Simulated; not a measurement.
# SbRhH, PBE: a self-consistent calculation at fixed positions

Program: an electronic-structure code (development build), plane waves with its own PAW datasets. The cell is a known structure type with other elements put in, then strained and with its atoms displaced. It was generated, and needn't be a real material.

## Input

Lengths are in Å, energies in eV and positions fractional. Keys for the starting density, mixing and convergence are left out.

```yaml
crystal:
  lattice:
    - [-0.002207, 2.842575, 2.839011]
    - [2.843162, -0.015721, 2.852525]
    - [2.824351, 2.837279, 0.003089]
  atoms:
    - { symbol: Sb, position: [0.022151, 0.016522, 0.988859] }
    - { symbol: Rh, position: [0.239923, 0.221838, 0.305237] }
    - { symbol: H, position: [0.502031, 0.505863, 0.510479] }
kpoints:
  mp_grid: { grid: [6, 5, 6], shift: [0.5, 0.0, 0.0] }
magnetization:
  spin_polarized: false
scf:
  occupations: { method: fermi_dirac }
  lower_state_search: "off"
hamiltonian:
  pseudopotentials: { kind: paw }
  xc: pbe
basis:
  ecutwfc: 420
```

## Result

- Free energy: -12901.2277 eV per cell, -4300.4092 eV per atom (its zero depends on the PAW datasets)
- Energy extrapolated to zero smearing: -12901.2065 eV per cell
- Valence electrons: 33
- k-points at the start of the run: 90
- Spin: not polarised

Electrons near each atom are the smooth valence density's integral over a sphere (radii in Å: Sb 1.40, Rh 1.40, H 0.66). The spheres may overlap, only waves up to 11 Å⁻¹ are summed, and the values aren't ionic charges.

| Atom | Electrons |
|---|---|
| Sb 1 | 13.54 |
| Rh 2 | 16.70 |
| H 3 | 0.49 |

Long-wave Fourier components of the smooth valence density, as its integral over the cell times exp(-iG·r), in electrons:

| h k l | d, Å | Re | Im |
|---|---|---|---|
| 0 1 0 | 3.300 | 10.9 | -12.3 |
| 1 0 0 | 3.280 | 9.46 | -12.8 |
| 1 1 1 | 3.276 | 9.89 | 9.89 |
| 0 0 1 | 3.271 | 4.80 | -10.1 |
| 1 0 1 | 2.848 | -0.80 | 2.26 |
| 1 1 0 | 2.844 | -1.13 | -4.53 |
| 0 1 1 | 2.835 | -1.04 | 1.39 |
| 1 -1 0 | 2.017 | 13.0 | -0.97 |
| 0 1 -1 | 2.016 | 12.0 | 2.36 |
| 1 2 1 | 2.014 | 12.8 | -1.20 |
| 2 1 1 | 2.009 | 12.7 | -2.15 |
| 1 0 -1 | 2.002 | 12.2 | 1.47 |
| 1 1 2 | 2.002 | 12.1 | -3.59 |
| 1 -1 1 | 1.722 | 2.26 | -4.38 |

This state isn't known to be the ground state.
